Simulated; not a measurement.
# Be2K2F8Hg, r2SCAN: a self-consistent calculation at fixed positions

Program: an electronic-structure code (development build), plane waves with its own PAW datasets. The cell is a known structure type with other elements put in, at an estimated volume. It was generated, and needn't be a real material.

## Input

Lengths are in Å, energies in eV and positions fractional. Keys for the starting density, mixing and convergence are left out.

```yaml
crystal:
  lattice:
    - [5.439493, 0.0, 0.0]
    - [-2.719746, 4.71074, 0.0]
    - [-2.719746, 1.570243, 6.813905]
  atoms:
    - { symbol: Be, position: [0.407, 0.593, 0.221] }
    - { symbol: Be, position: [0.593, 0.407, 0.779] }
    - { symbol: K, position: [0.206, 0.794, 0.618] }
    - { symbol: K, position: [0.794, 0.206, 0.382] }
    - { symbol: F, position: [0.33, 0.67, 0.99] }
    - { symbol: F, position: [0.67, 0.33, 0.01] }
    - { symbol: Hg, position: [0.0, 0.0, 0.0] }
    - { symbol: F, position: [0.277, 0.723, 0.293] }
    - { symbol: F, position: [0.277, 0.261, 0.293] }
    - { symbol: F, position: [0.739, 0.723, 0.293] }
    - { symbol: F, position: [0.723, 0.277, 0.707] }
    - { symbol: F, position: [0.261, 0.277, 0.707] }
    - { symbol: F, position: [0.723, 0.739, 0.707] }
kpoints:
  mp_grid: { grid: [4, 4, 3], shift: [0.0, 0.0, 0.5] }
magnetization:
  spin_polarized: false
scf:
  occupations: { method: fermi_dirac }
  lower_state_search: "off"
hamiltonian:
  pseudopotentials: { kind: paw }
  xc: r2scan
basis:
  ecutwfc: 500
```

## Result

- Free energy: -23592.2007 eV per cell, -1814.7847 eV per atom (its zero depends on the PAW datasets)
- Energy extrapolated to zero smearing: -23592.2007 eV per cell
- Valence electrons: 98
- k-points at the start of the run: 17
- Spin: not polarised

Electrons near each atom are the smooth valence density's integral over a sphere (radii in Å: Be 1.31, K 1.40, F 0.96, Hg 1.40). The spheres may overlap, only waves up to 11 Å⁻¹ are summed, and the values aren't ionic charges.

| Atom | Electrons |
|---|---|
| Be 1 | 6.03 |
| Be 2 | 6.03 |
| K 3 | 7.85 |
| K 4 | 7.85 |
| F 5 | 6.76 |
| F 6 | 6.76 |
| Hg 7 | 18.01 |
| F 8 | 6.77 |
| F 9 | 6.77 |
| F 10 | 6.77 |
| F 11 | 6.77 |
| F 12 | 6.77 |
| F 13 | 6.77 |

Long-wave Fourier components of the smooth valence density, as its integral over the cell times exp(-iG·r), in electrons:

| h k l | d, Å | Re | Im |
|---|---|---|---|
| 0 0 1 | 6.814 | 9.59 | 0.00 |
| 1 -1 -1 | 4.590 | 6.41 | 0.00 |
| 0 1 0 | 4.590 | 6.41 | 0.00 |
| 1 0 0 | 4.590 | 6.41 | 0.00 |
| 0 1 1 | 4.278 | 11.4 | 0.00 |
| 1 0 -1 | 4.278 | 11.4 | 0.00 |
| 1 -1 0 | 4.278 | 11.4 | 0.00 |
| 0 1 -1 | 3.464 | 3.10 | 0.00 |
| 1 0 1 | 3.464 | 3.10 | 0.00 |
| 1 -1 -2 | 3.464 | 3.10 | 0.00 |
| 0 0 2 | 3.407 | -5.06 | 0.00 |
| 0 1 2 | 3.088 | 15.6 | 0.00 |
| 1 0 -2 | 3.088 | 15.6 | 0.00 |
| 1 -1 1 | 3.088 | 15.6 | 0.00 |

This state isn't known to be the ground state.
